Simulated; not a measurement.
# LaHg2, PBEsol: a self-consistent calculation at fixed positions

Program: an electronic-structure code (development build), plane waves with its own PAW datasets. The cell is a known structure type with other elements put in, then strained and with its atoms displaced. It was generated, and needn't be a real material.

## Input

Lengths are in Å, energies in eV and positions fractional. Keys for the starting density, mixing and convergence are left out.

```yaml
crystal:
  lattice:
    - [2.534411, 4.267108, -0.012761]
    - [-2.521151, 4.259452, 0.016616]
    - [-0.025821, 0.001956, 4.304329]
  atoms:
    - { symbol: La, position: [0.978171, 0.035269, 0.029591] }
    - { symbol: Hg, position: [0.393018, 0.246269, 0.503436] }
    - { symbol: Hg, position: [0.728896, 0.669537, 0.60613] }
kpoints:
  mp_grid: { grid: [4, 4, 4], shift: [0.5, 0.5, 0.0] }
magnetization:
  spin_polarized: false
scf:
  occupations: { method: fermi_dirac, width: 0.0209 }
  lower_state_search: "off"
hamiltonian:
  pseudopotentials: { kind: paw }
  xc: pbesol
basis:
  ecutwfc: 420
```

## Result

- Free energy: -33498.1016 eV per cell, -11166.0339 eV per atom (its zero depends on the PAW datasets)
- Energy extrapolated to zero smearing: -33498.0977 eV per cell
- Valence electrons: 51
- k-points at the start of the run: 32
- Spin: not polarised

Electrons near each atom are the smooth valence density's integral over a sphere (radii in Å: La 1.40, Hg 1.40). The spheres may overlap, only waves up to 11 Å⁻¹ are summed, and the values aren't ionic charges.

| Atom | Electrons |
|---|---|
| La 1 | 8.08 |
| Hg 2 | 18.67 |
| Hg 3 | 18.67 |

Long-wave Fourier components of the smooth valence density, as its integral over the cell times exp(-iG·r), in electrons:

| h k l | d, Å | Re | Im |
|---|---|---|---|
| 1 0 0 | 4.354 | -8.12 | 6.74 |
| 0 1 0 | 4.343 | -1.08 | -3.42 |
| 0 0 1 | 4.304 | -21.9 | 8.91 |
| 1 1 0 | 4.263 | -16.4 | 2.17 |
| 1 0 -1 | 3.076 | 22.8 | 0.53 |
| 0 1 1 | 3.073 | 1.65 | -1.44 |
| 1 0 1 | 3.046 | 7.58 | -3.40 |
| 0 1 -1 | 3.041 | 15.1 | 7.60 |
| 1 1 1 | 3.030 | 24.2 | -11.2 |
| 1 1 -1 | 3.027 | 15.5 | 3.05 |
| 1 -1 0 | 2.528 | 18.8 | -11.2 |
| 2 1 0 | 2.481 | 20.0 | -9.33 |
| 1 2 0 | 2.474 | 19.7 | 1.69 |
| 1 -1 -1 | 2.191 | -12.1 | 5.41 |

This state isn't known to be the ground state.
